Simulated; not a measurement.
# CeSn3, r2SCAN: a self-consistent calculation at fixed positions

Program: an electronic-structure code (development build), plane waves with its own PAW datasets. The cell matches entry 5910151 of the Crystallography Open Database, at 0.974 times its volume per atom.

## Input

Lengths are in Å, energies in eV and positions fractional. Keys for the starting density, mixing and convergence are left out.

```yaml
crystal:
  lattice:
    - [4.67003162, 0.0, 0.0]
    - [0.0, 4.67003162, 0.0]
    - [0.0, 0.0, 4.67003162]
  atoms:
    - { symbol: Ce, position: [0.0, 0.0, 0.0] }
    - { symbol: Sn, position: [0.0, 0.5, 0.5] }
    - { symbol: Sn, position: [0.5, 0.0, 0.5] }
    - { symbol: Sn, position: [0.5, 0.5, 0.0] }
kpoints:
  mp_grid: { grid: [4, 4, 4], shift: [0.5, 0.5, 0.5] }
magnetization:
  spin_polarized: false
scf:
  occupations: { method: gaussian, width: 0.0812 }
  lower_state_search: standard
hamiltonian:
  pseudopotentials: { kind: paw }
  xc: r2scan
basis:
  ecutwfc: 500
```

## Result

- Free energy: -24707.6257 eV per cell, -6176.9064 eV per atom (its zero depends on the PAW datasets)
- Energy extrapolated to zero smearing: -24707.6095 eV per cell
- Valence electrons: 54
- k-points at the start of the run: 4
- Spin: not polarised

Electrons near each atom are the smooth valence density's integral over a sphere (radii in Å: Ce 1.40, Sn 1.40). The spheres may overlap, only waves up to 11 Å⁻¹ are summed, and the values aren't ionic charges.

| Atom | Electrons |
|---|---|
| Ce 1 | 9.36 |
| Sn 2 | 12.27 |
| Sn 3 | 12.27 |
| Sn 4 | 12.27 |

Long-wave Fourier components of the smooth valence density, as its integral over the cell times exp(-iG·r), in electrons:

| h k l | d, Å | Re | Im |
|---|---|---|---|
| 0 0 1 | 4.670 | -3.09 | 0.00 |
| 0 1 0 | 4.670 | -3.09 | 0.00 |
| 1 0 0 | 4.670 | -3.09 | 0.00 |
| 0 1 1 | 3.302 | -3.63 | 0.00 |
| 0 1 -1 | 3.302 | -3.63 | 0.00 |
| 1 0 1 | 3.302 | -3.63 | 0.00 |
| 1 0 -1 | 3.302 | -3.63 | 0.00 |
| 1 1 0 | 3.302 | -3.63 | 0.00 |
| 1 -1 0 | 3.302 | -3.63 | 0.00 |
| 1 1 1 | 2.696 | 25.8 | 0.00 |
| 1 1 -1 | 2.696 | 25.8 | 0.00 |
| 1 -1 1 | 2.696 | 25.8 | 0.00 |
| 1 -1 -1 | 2.696 | 25.8 | 0.00 |
| 0 0 2 | 2.335 | 21.5 | 0.00 |

This state isn't known to be the ground state.
